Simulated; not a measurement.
# SrCo2As2, r2SCAN: a self-consistent calculation at fixed positions

Program: an electronic-structure code (development build), plane waves with its own PAW datasets. The cell is a known structure type with other elements put in, at an estimated volume. It was generated, and needn't be a real material.

## Input

Lengths are in Å, energies in eV and positions fractional. Keys for the starting density, mixing and convergence are left out.

```yaml
crystal:
  lattice:
    - [0.0, 3.877998, 0.0]
    - [3.877998, 0.0, 0.0]
    - [1.938999, 1.938999, -6.109257]
  atoms:
    - { symbol: Sr, position: [0.0, 0.0, 0.0] }
    - { symbol: Co, position: [0.25, 0.75, 0.5] }
    - { symbol: Co, position: [0.75, 0.25, 0.5] }
    - { symbol: As, position: [0.36, 0.36, 0.28] }
    - { symbol: As, position: [0.64, 0.64, 0.72] }
kpoints:
  mp_grid: { grid: [5, 5, 3], shift: [0.0, 0.0, 0.5] }
magnetization:
  spin_polarized: false
scf:
  occupations: { method: gaussian, width: 0.1298 }
  lower_state_search: "off"
hamiltonian:
  pseudopotentials: { kind: paw }
  xc: r2scan
basis:
  ecutwfc: 500
```

## Result

- Free energy: -23550.1879 eV per cell, -4710.0376 eV per atom (its zero depends on the PAW datasets)
- Energy extrapolated to zero smearing: -23550.1650 eV per cell
- Valence electrons: 74
- k-points at the start of the run: 24
- Spin: not polarised

Electrons near each atom are the smooth valence density's integral over a sphere (radii in Å: Sr 1.40, Co 1.39, As 1.40). The spheres may overlap, only waves up to 11 Å⁻¹ are summed, and the values aren't ionic charges.

| Atom | Electrons |
|---|---|
| Sr 1 | 8.07 |
| Co 2 | 16.92 |
| Co 3 | 16.92 |
| As 4 | 14.38 |
| As 5 | 14.38 |

Long-wave Fourier components of the smooth valence density, as its integral over the cell times exp(-iG·r), in electrons:

| h k l | d, Å | Re | Im |
|---|---|---|---|
| 0 0 1 | 6.109 | -28.6 | 0.00 |
| 0 1 0 | 3.696 | -8.79 | 0.00 |
| 0 1 1 | 3.696 | -8.79 | 0.00 |
| 1 0 0 | 3.696 | -8.79 | 0.00 |
| 1 0 1 | 3.696 | -8.79 | 0.00 |
| 0 0 2 | 3.055 | 11.1 | 0.00 |
| 0 1 -1 | 2.808 | 21.0 | 0.00 |
| 1 0 -1 | 2.808 | 21.0 | 0.00 |
| 0 1 2 | 2.808 | 21.0 | 0.00 |
| 1 0 2 | 2.808 | 21.0 | 0.00 |
| 1 1 1 | 2.742 | -0.98 | 0.00 |
| 1 -1 0 | 2.742 | -0.98 | 0.00 |
| 1 1 0 | 2.502 | 23.1 | 0.00 |
| 1 1 2 | 2.502 | 23.1 | 0.00 |

This state isn't known to be the ground state.
